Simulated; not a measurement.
# YRu2Si2, PBE with spin-orbit coupling: a self-consistent calculation at fixed positions

Program: an electronic-structure code (development build), plane waves with its own PAW datasets. The cell is strained, with displaced atoms. It was generated, and needn't be a real material.

## Input

Lengths are in Å, energies in eV and positions fractional. Keys for the starting density, mixing and convergence are left out.

```yaml
crystal:
  lattice:
    - [0.060179, 4.202082, -0.046537]
    - [4.200187, 0.060179, -0.022096]
    - [2.155537, 2.18453, -4.785437]
  atoms:
    - { symbol: "Y", position: [0.940928, 0.974056, 0.00765] }
    - { symbol: Ru, position: [0.75151, 0.265564, 0.519276] }
    - { symbol: Ru, position: [0.260051, 0.768729, 0.530272] }
    - { symbol: Si, position: [0.387864, 0.411416, 0.210347] }
    - { symbol: Si, position: [0.673773, 0.674343, 0.710674] }
kpoints:
  mp_grid: { grid: [5, 5, 4], shift: [0.5, 0.0, 0.5] }
magnetization:
  noncollinear: true
  spin_orbit: true
scf:
  occupations: { method: fermi_dirac }
hamiltonian:
  pseudopotentials: { kind: paw_fr }
  xc: pbe
basis:
  ecutwfc: 420
```

## Result

- Free energy: -16884.8674 eV per cell, -3376.9735 eV per atom (its zero depends on the PAW datasets)
- Energy extrapolated to zero smearing: -16884.8161 eV per cell
- Valence electrons: 51
- k-points at the start of the run: 50
- Spin: spinor wavefunctions, with every site's spin moment under 0.01 μB

Electrons near each atom are the smooth valence density's integral over a sphere (radii in Å: Y 1.40, Ru 1.40, Si 1.40). The spheres may overlap, only waves up to 11 Å⁻¹ are summed, and the values aren't ionic charges.

| Atom | Electrons |
|---|---|
| Y 1 | 8.90 |
| Ru 2 | 15.43 |
| Ru 3 | 15.45 |
| Si 4 | 3.59 |
| Si 5 | 4.43 |

Long-wave Fourier components of the smooth valence density, as its integral over the cell times exp(-iG·r), in electrons:

| h k l | d, Å | Re | Im |
|---|---|---|---|
| 0 0 1 | 4.750 | -17.9 | 3.69 |
| 1 0 1 | 3.873 | 4.85 | 1.73 |
| 0 1 1 | 3.855 | 2.90 | 1.12 |
| 0 1 0 | 3.826 | 4.41 | 1.77 |
| 1 0 0 | 3.810 | 3.35 | 2.93 |
| 1 1 1 | 3.013 | -11.8 | 7.77 |
| 1 -1 0 | 2.928 | -11.9 | -0.14 |
| 1 1 2 | 2.571 | 18.7 | -5.35 |
| 1 0 2 | 2.556 | 3.36 | 1.88 |
| 0 1 2 | 2.541 | 6.17 | -0.09 |
| 1 1 0 | 2.518 | 19.3 | -0.14 |
| 0 1 -1 | 2.516 | 5.18 | 0.48 |
| 1 0 -1 | 2.502 | 4.41 | 1.31 |
| 1 -1 1 | 2.502 | 19.9 | -0.62 |

This state isn't known to be the ground state.
